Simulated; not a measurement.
# Pb2Cr2O6, PBE: a self-consistent calculation at fixed positions

Program: an electronic-structure code (development build), plane waves with its own PAW datasets. The cell is a known structure type with other elements put in, at an estimated volume. It was generated, and needn't be a real material.

## Input

Lengths are in Å, energies in eV and positions fractional. Keys for the starting density, mixing and convergence are left out.

```yaml
crystal:
  lattice:
    - [3.92396516, 3.92396516, 0.0]
    - [3.92396516, -3.92396516, 0.0]
    - [0.0, 0.0, 3.92396516]
  symmetry: { detect: false, time_reversal: true }
  atoms:
    - { symbol: Pb, position: [0.0, 0.0, 0.0] }
    - { symbol: Pb, position: [0.5, 0.5, 0.0] }
    - { symbol: Cr, position: [0.0, 0.5, 0.5], spin: 3.0 }
    - { symbol: Cr, position: [0.5, 0.0, 0.5], spin: 3.0 }
    - { symbol: O, position: [0.0, 0.5, 0.0] }
    - { symbol: O, position: [0.5, 0.0, 0.0] }
    - { symbol: O, position: [0.25, 0.25, 0.5] }
    - { symbol: O, position: [0.75, 0.75, 0.5] }
    - { symbol: O, position: [0.25, 0.75, 0.5] }
    - { symbol: O, position: [0.75, 0.25, 0.5] }
kpoints:
  mp_grid: { grid: [3, 3, 5], shift: [0.5, 0.5, 0.5] }
magnetization:
  spin_polarized: true
  magnetic_field: -202.59
scf:
  occupations: { method: fermi_dirac }
  lower_state_search: standard
hamiltonian:
  pseudopotentials: { kind: paw }
  xc: pbe
basis:
  ecutwfc: 420
```

## Result

- Free energy: -33973.2070 eV per cell, -3397.3207 eV per atom (its zero depends on the PAW datasets)
- Energy extrapolated to zero smearing: -33973.1158 eV per cell
- Valence electrons: 92
- k-points at the start of the run: 23
- Spin: collinear
- Total spin moment of the cell: about 0.0 μB

Electrons near each atom are the smooth valence density's integral over a sphere (radii in Å: Pb 1.40, Cr 1.40, O 0.95). The spheres may overlap, only waves up to 11 Å⁻¹ are summed, and the values aren't ionic charges. The spin moments are the program's own, from other spheres that don't overlap.

| Atom | Electrons | Spin moment, μB |
|---|---|---|
| Pb 1 | 11.77 | 0.00 |
| Pb 2 | 11.77 | 0.00 |
| Cr 3 | 14.18 | 1.59 |
| Cr 4 | 14.18 | -1.61 |
| O 5 | 5.64 | -0.07 |
| O 6 | 5.64 | 0.07 |
| O 7 | 5.64 | 0.00 |
| O 8 | 5.64 | 0.00 |
| O 9 | 5.64 | 0.00 |
| O 10 | 5.64 | 0.00 |

Long-wave Fourier components of the smooth valence density, as its integral over the cell times exp(-iG·r), in electrons:

| h k l | d, Å | Re | Im |
|---|---|---|---|
| 1 -1 0 | 3.924 | -12.8 | 0.00 |
| 0 0 1 | 3.924 | -12.9 | 0.00 |
| 1 1 0 | 3.924 | -12.8 | 0.00 |
| 0 2 0 | 2.775 | 22.6 | 0.00 |
| 1 1 1 | 2.775 | 22.7 | 0.00 |
| 1 1 -1 | 2.775 | 22.7 | 0.00 |
| 1 -1 1 | 2.775 | 22.7 | 0.00 |
| 1 -1 -1 | 2.775 | 22.7 | 0.00 |
| 2 0 0 | 2.775 | 22.6 | 0.00 |
| 0 2 1 | 2.265 | 16.8 | 0.00 |
| 0 2 -1 | 2.265 | 16.8 | 0.00 |
| 2 0 1 | 2.265 | 16.8 | 0.00 |
| 2 0 -1 | 2.265 | 16.8 | 0.00 |
| 2 -2 0 | 1.962 | 38.6 | 0.00 |

This state isn't known to be the ground state.
